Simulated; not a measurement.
# AgTe3, a composed functional: a self-consistent calculation at fixed positions

Program: an electronic-structure code (development build), plane waves with its own PAW datasets. The cell is strained, with displaced atoms. It was generated, and needn't be a real material.

## Input

Lengths are in Å, energies in eV and positions fractional. Keys for the starting density, mixing and convergence are left out.

```yaml
crystal:
  lattice:
    - [4.431663, 2.551404, 1.804291]
    - [-4.457096, 2.587037, 1.816244]
    - [0.018143, -5.157762, 1.837719]
  atoms:
    - { symbol: Ag, position: [0.987439, 0.997154, 0.00238] }
    - { symbol: Te, position: [0.524251, 0.998245, 0.506347] }
    - { symbol: Te, position: [0.535533, 0.516376, 0.024799] }
    - { symbol: Te, position: [0.998913, 0.520871, 0.47954] }
kpoints:
  mp_grid: { grid: [2, 2, 2], shift: [0, 0, 0] }
magnetization:
  spin_polarized: false
scf:
  occupations: { method: fermi_dirac }
hamiltonian:
  pseudopotentials: { kind: paw }
  xc:
    exchange: pbe
    correlation: pbe
    exx: { coeff: 0.462, omega: 0.34 }
basis:
  ecutwfc: 420
```

## Result

The hybrid ran on the mesh above. Its free energy and density were then corrected to a 4×4×4 mesh, by adding the change that a PBE run showed between the two meshes.

- Free energy: -28560.3316 eV per cell, -7140.0829 eV per atom (its zero depends on the PAW datasets)
- Valence electrons: 67
- k-points at the start of the run: 8
- Spin: not polarised

Electrons near each atom are the smooth valence density's integral over a sphere (radii in Å: Ag 1.40, Te 1.40). The spheres may overlap, only waves up to 11 Å⁻¹ are summed, and the values aren't ionic charges.

| Atom | Electrons |
|---|---|
| Ag 1 | 17.89 |
| Te 2 | 13.94 |
| Te 3 | 13.95 |
| Te 4 | 13.94 |

Long-wave Fourier components of the smooth valence density, as the integral over the cell of the density times exp(-iG·r), in electrons:

| h k l | d, Å | Re | Im |
|---|---|---|---|
| 0 0 1 | 4.473 | 3.39 | -3.21 |
| 0 1 -1 | 4.472 | 3.04 | -3.89 |
| 0 1 0 | 4.457 | 3.68 | 3.24 |
| 1 -1 0 | 4.444 | 3.60 | -0.21 |
| 1 0 -1 | 4.441 | 3.49 | 2.38 |
| 1 0 0 | 4.436 | 3.83 | 5.87 |
| 1 -1 1 | 3.156 | 41.5 | -1.43 |
| 1 -1 -1 | 3.149 | 42.1 | 0.23 |
| 1 1 -1 | 3.143 | 41.5 | -3.56 |
| 0 1 -2 | 2.586 | 3.76 | 2.65 |
| 1 0 -2 | 2.577 | 2.81 | -0.91 |
| 1 -2 1 | 2.577 | 3.58 | -3.13 |
| 0 1 1 | 2.576 | 3.36 | 2.34 |
| 0 2 -1 | 2.576 | 3.70 | 2.77 |

This state isn't known to be the ground state.
